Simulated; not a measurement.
# Au4Sm2, RPBE: a self-consistent calculation at fixed positions

Program: an electronic-structure code (development build), plane waves with its own PAW datasets. The cell is a known structure type with other elements put in, at an estimated volume. It was generated, and needn't be a real material.

## Input

Lengths are in Å, energies in eV and positions fractional. Keys for the starting density, mixing and convergence are left out.

```yaml
crystal:
  lattice:
    - [3.852037, 0.0, 0.0]
    - [0.0, 3.852037, 0.0]
    - [0.0, 0.0, 7.870531]
  atoms:
    - { symbol: Au, position: [0.0, 0.0, 0.0] }
    - { symbol: Au, position: [0.5, 0.5, 0.0] }
    - { symbol: Au, position: [0.5, 0.0, 0.63] }
    - { symbol: Au, position: [0.0, 0.5, 0.37] }
    - { symbol: Sm, position: [0.5, 0.0, 0.27] }
    - { symbol: Sm, position: [0.0, 0.5, 0.73] }
kpoints:
  mp_grid: { grid: [5, 5, 3], shift: [0.5, 0.5, 0.5] }
magnetization:
  spin_polarized: false
scf:
  occupations: { method: gaussian, width: 0.105 }
  lower_state_search: "off"
hamiltonian:
  pseudopotentials: { kind: paw }
  xc: rpbe
basis:
  ecutwfc: 420
```

## Result

- Free energy: -69155.7618 eV per cell, -11525.9603 eV per atom (its zero depends on the PAW datasets)
- Energy extrapolated to zero smearing: -69155.6266 eV per cell
- Valence electrons: 108
- k-points at the start of the run: 12
- Spin: not polarised

Electrons near each atom are the smooth valence density's integral over a sphere (radii in Å: Au 1.40, Sm 1.40). The spheres may overlap, only waves up to 11 Å⁻¹ are summed, and the values aren't ionic charges.

| Atom | Electrons |
|---|---|
| Au 1 | 18.10 |
| Au 2 | 18.10 |
| Au 3 | 18.01 |
| Au 4 | 18.01 |
| Sm 5 | 14.00 |
| Sm 6 | 14.00 |

Long-wave Fourier components of the smooth valence density, as its integral over the cell times exp(-iG·r), in electrons:

| h k l | d, Å | Re | Im |
|---|---|---|---|
| 0 0 1 | 7.870 | 7.48 | 0.00 |
| 0 0 2 | 3.935 | 5.62 | 0.00 |
| 0 1 1 | 3.460 | 0.00 | -0.44 |
| 0 1 -1 | 3.460 | 0.00 | 0.44 |
| 1 0 1 | 3.460 | 0.00 | 0.44 |
| 1 0 -1 | 3.460 | 0.00 | -0.44 |
| 0 1 2 | 2.753 | 0.00 | -17.6 |
| 0 1 -2 | 2.753 | 0.00 | 17.6 |
| 1 0 2 | 2.753 | 0.00 | 17.6 |
| 1 0 -2 | 2.753 | 0.00 | -17.6 |
| 1 1 0 | 2.724 | -15.7 | 0.00 |
| 1 -1 0 | 2.724 | -15.7 | 0.00 |
| 0 0 3 | 2.623 | 41.7 | 0.00 |
| 1 1 1 | 2.574 | 35.5 | 0.00 |

This state isn't known to be the ground state.
